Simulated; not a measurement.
# Li4Zn2Sn2Se8, r2SCAN: a self-consistent calculation at fixed positions

Program: an electronic-structure code (development build), plane waves with its own PAW datasets. The cell is a known structure type with other elements put in, at an estimated volume, with no exact symmetry. It was generated, and needn't be a real material.

## Input

Lengths are in Å, energies in eV and positions fractional. Keys for the starting density, mixing and convergence are left out.

```yaml
crystal:
  lattice:
    - [6.7850976, 0.04320147, -0.08539971]
    - [0.04522808, 7.22103962, 0.07906101]
    - [-0.11682729, 0.09495258, 8.70999456]
  atoms:
    - { symbol: Li, position: [0.042922, 0.871913, 0.890266] }
    - { symbol: Li, position: [0.550122, 0.150533, 0.392241] }
    - { symbol: Li, position: [0.552415, 0.712146, 0.094823] }
    - { symbol: Li, position: [0.050269, 0.32025, 0.643049] }
    - { symbol: Zn, position: [0.524141, 0.656707, 0.641438] }
    - { symbol: Zn, position: [0.031653, 0.287648, 0.144158] }
    - { symbol: Sn, position: [0.982924, 0.82135, 0.37473] }
    - { symbol: Sn, position: [0.505266, 0.166928, 0.912411] }
    - { symbol: Se, position: [0.669268, 0.344901, 0.639356] }
    - { symbol: Se, position: [0.090473, 0.65651, 0.181199] }
    - { symbol: Se, position: [0.643546, 0.877826, 0.87851] }
    - { symbol: Se, position: [0.178365, 0.145654, 0.393028] }
    - { symbol: Se, position: [0.665763, 0.830213, 0.440051] }
    - { symbol: Se, position: [0.160458, 0.183218, 0.933318] }
    - { symbol: Se, position: [0.09776, 0.68766, 0.629563] }
    - { symbol: Se, position: [0.650411, 0.331411, 0.158885] }
kpoints:
  mp_grid: { grid: [3, 3, 2], shift: [0.0, 0.5, 0.5] }
magnetization:
  spin_polarized: false
scf:
  occupations: { method: fermi_dirac, width: 0.1208 }
  lower_state_search: "off"
hamiltonian:
  pseudopotentials: { kind: paw }
  xc: r2scan
basis:
  ecutwfc: 500
```

## Result

- Free energy: -63384.6925 eV per cell, -3961.5433 eV per atom (its zero depends on the PAW datasets)
- Energy extrapolated to zero smearing: -63384.6921 eV per cell
- Valence electrons: 192
- k-points at the start of the run: 9
- Spin: not polarised

Electrons near each atom are the smooth valence density's integral over a sphere (radii in Å: Li 1.40, Zn 1.40, Sn 1.40, Se 1.40). The spheres may overlap, only waves up to 11 Å⁻¹ are summed, and the values aren't ionic charges.

| Atom | Electrons |
|---|---|
| Li 1 | 2.59 |
| Li 2 | 2.79 |
| Li 3 | 2.54 |
| Li 4 | 2.56 |
| Zn 5 | 11.06 |
| Zn 6 | 11.28 |
| Sn 7 | 12.66 |
| Sn 8 | 12.37 |
| Se 9 | 14.97 |
| Se 10 | 15.26 |
| Se 11 | 15.25 |
| Se 12 | 15.03 |
| Se 13 | 15.37 |
| Se 14 | 15.35 |
| Se 15 | 15.05 |
| Se 16 | 15.00 |

Long-wave Fourier components of the smooth valence density, as the integral over the cell of the density times exp(-iG·r), in electrons:

| h k l | d, Å | Re | Im |
|---|---|---|---|
| 0 0 1 | 8.706 | -4.67 | -4.13 |
| 0 1 0 | 7.219 | 7.84 | -2.32 |
| 1 0 0 | 6.783 | 6.33 | 8.27 |
| 0 1 1 | 5.619 | -0.73 | -31.3 |
| 0 1 -1 | 5.498 | 11.0 | -33.0 |
| 1 0 -1 | 5.420 | 2.31 | 22.7 |
| 1 0 1 | 5.284 | -12.5 | -35.0 |
| 1 1 0 | 4.976 | -13.1 | 6.27 |
| 1 -1 0 | 4.911 | 5.80 | -13.1 |
| 0 0 2 | 4.353 | 6.28 | -2.90 |
| 1 -1 -1 | 4.341 | -1.83 | 8.00 |
| 1 1 -1 | 4.327 | -14.8 | -1.63 |
| 1 1 1 | 4.313 | -8.44 | -1.51 |
| 1 -1 1 | 4.217 | -17.3 | 4.42 |

This state isn't known to be the ground state.
